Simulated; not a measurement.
# Ru2Bi4, revPBE with spin-orbit coupling: a self-consistent calculation at fixed positions

Program: an electronic-structure code (development build), plane waves with its own PAW datasets. The cell is a known structure type with other elements put in, at an estimated volume. It was generated, and needn't be a real material.

## Input

Lengths are in Å, energies in eV and positions fractional. Keys for the starting density, mixing and convergence are left out.

```yaml
crystal:
  lattice:
    - [0.0, 4.142772, 0.0]
    - [6.56441157, -2.07138549, 0.0]
    - [1.07716181, 0.0, -5.54758847]
  atoms:
    - { symbol: Ru, position: [0.23124, 0.46248, 0.6517], spin: 2, spin_axis: [0.19061, 0.0, -0.98167] }
    - { symbol: Ru, position: [0.76876, 0.53752, 0.3483], spin: 2, spin_axis: [0.19061, 0.0, -0.98167] }
    - { symbol: Bi, position: [0.41717, 0.83434, 0.3019] }
    - { symbol: Bi, position: [0.58283, 0.16566, 0.6981] }
    - { symbol: Bi, position: [0.15928, 0.31856, 0.17996] }
    - { symbol: Bi, position: [0.84072, 0.68144, 0.82004] }
kpoints:
  mp_grid: { grid: [5, 3, 3], shift: [0.5, 0.5, 0.5] }
magnetization:
  noncollinear: true
  spin_orbit: true
scf:
  occupations: { method: fermi_dirac }
hamiltonian:
  pseudopotentials: { kind: paw_fr }
  xc: revpbe
basis:
  ecutwfc: 420
```

## Result

- Free energy: -61567.5506 eV per cell, -10261.2584 eV per atom (its zero depends on the PAW datasets)
- Energy extrapolated to zero smearing: -61567.4668 eV per cell
- Valence electrons: 92
- k-points at the start of the run: 23
- Spin: spinor wavefunctions, with every site's spin moment under 0.01 μB

Electrons near each atom are the smooth valence density's integral over a sphere (radii in Å: Ru 1.40, Bi 1.40). The spheres may overlap, only waves up to 11 Å⁻¹ are summed, and the values aren't ionic charges.

| Atom | Electrons |
|---|---|
| Ru 1 | 15.22 |
| Ru 2 | 15.22 |
| Bi 3 | 12.90 |
| Bi 4 | 12.90 |
| Bi 5 | 12.91 |
| Bi 6 | 12.91 |

Long-wave Fourier components of the smooth valence density, as its integral over the cell times exp(-iG·r), in electrons:

| h k l | d, Å | Re | Im |
|---|---|---|---|
| 0 1 0 | 6.444 | -25.5 | 0.00 |
| 0 0 1 | 5.548 | -13.3 | 0.00 |
| 0 1 1 | 4.667 | 11.7 | 0.00 |
| 1 0 0 | 3.944 | -3.80 | 0.00 |
| 1 -1 0 | 3.944 | -3.80 | 0.00 |
| 0 1 -1 | 3.857 | 2.07 | 0.00 |
| 1 0 1 | 3.307 | 3.04 | 0.00 |
| 1 -1 -1 | 3.307 | 3.04 | 0.00 |
| 0 2 0 | 3.222 | -1.04 | 0.00 |
| 1 -1 1 | 3.129 | 11.1 | 0.00 |
| 1 0 -1 | 3.129 | 11.1 | 0.00 |
| 0 2 1 | 3.050 | 5.00 | 0.00 |
| 1 -2 0 | 2.982 | -22.3 | 0.00 |
| 1 1 0 | 2.982 | -22.3 | 0.00 |

This state isn't known to be the ground state.
